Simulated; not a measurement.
# FeS, PBE: a self-consistent calculation at fixed positions

Program: an electronic-structure code (development build), plane waves with its own PAW datasets. The cell is a known structure type with other elements put in, then strained and with its atoms displaced. It was generated, and needn't be a real material.

## Input

Lengths are in Å, energies in eV and positions fractional. Keys for the starting density, mixing and convergence are left out.

```yaml
crystal:
  lattice:
    - [0.020167, 2.467708, 2.483044]
    - [2.422769, 0.024004, 2.479206]
    - [2.44949, 2.490591, -0.002716]
  atoms:
    - { symbol: Fe, position: [0.033755, 0.011961, 0.003835], spin: 4.0 }
    - { symbol: S, position: [0.232157, 0.268414, 0.22849] }
kpoints:
  mp_grid: { grid: [6, 6, 6], shift: [0.0, 0.0, 0.5] }
magnetization:
  spin_polarized: true
scf:
  occupations: { method: cold, width: 0.0184 }
hamiltonian:
  pseudopotentials: { kind: paw }
  xc: pbe
basis:
  ecutwfc: 420
```

## Result

- Free energy: -5382.7322 eV per cell, -2691.3661 eV per atom (its zero depends on the PAW datasets)
- Energy extrapolated to zero smearing: -5382.7322 eV per cell
- Valence electrons: 22
- k-points at the start of the run: 108
- Spin: collinear
- Total spin moment of the cell: about -0.5 μB

Electrons near each atom are the smooth valence density's integral over a sphere (radii in Å: Fe 1.40, S 1.32). The spheres may overlap, only waves up to 11 Å⁻¹ are summed, and the values aren't ionic charges. The spin moments are the program's own, from other spheres that don't overlap.

| Atom | Electrons | Spin moment, μB |
|---|---|---|
| Fe 1 | 16.51 | -0.42 |
| S 2 | 5.99 | 0.01 |

Long-wave Fourier components of the smooth valence density, as the integral over the cell of the density times exp(-iG·r), in electrons:

| h k l | d, Å | Re | Im |
|---|---|---|---|
| 0 0 1 | 2.859 | 11.4 | -2.65 |
| 1 1 1 | 2.855 | 10.3 | -1.09 |
| 1 0 0 | 2.823 | 11.1 | -4.65 |
| 0 1 0 | 2.817 | 10.7 | -3.13 |
| 1 1 0 | 2.482 | 7.97 | -2.88 |
| 1 0 1 | 2.467 | 8.14 | -2.82 |
| 0 1 1 | 2.426 | 8.27 | -1.04 |
| 2 1 1 | 1.750 | 6.63 | -3.54 |
| 0 1 -1 | 1.749 | 7.61 | -0.47 |
| 1 1 2 | 1.746 | 7.16 | -2.29 |
| 1 0 -1 | 1.737 | 7.46 | -1.36 |
| 1 2 1 | 1.733 | 6.94 | -2.69 |
| 1 -1 0 | 1.713 | 7.34 | -0.89 |
| 1 1 -1 | 1.496 | 5.70 | -1.49 |

This state isn't known to be the ground state.
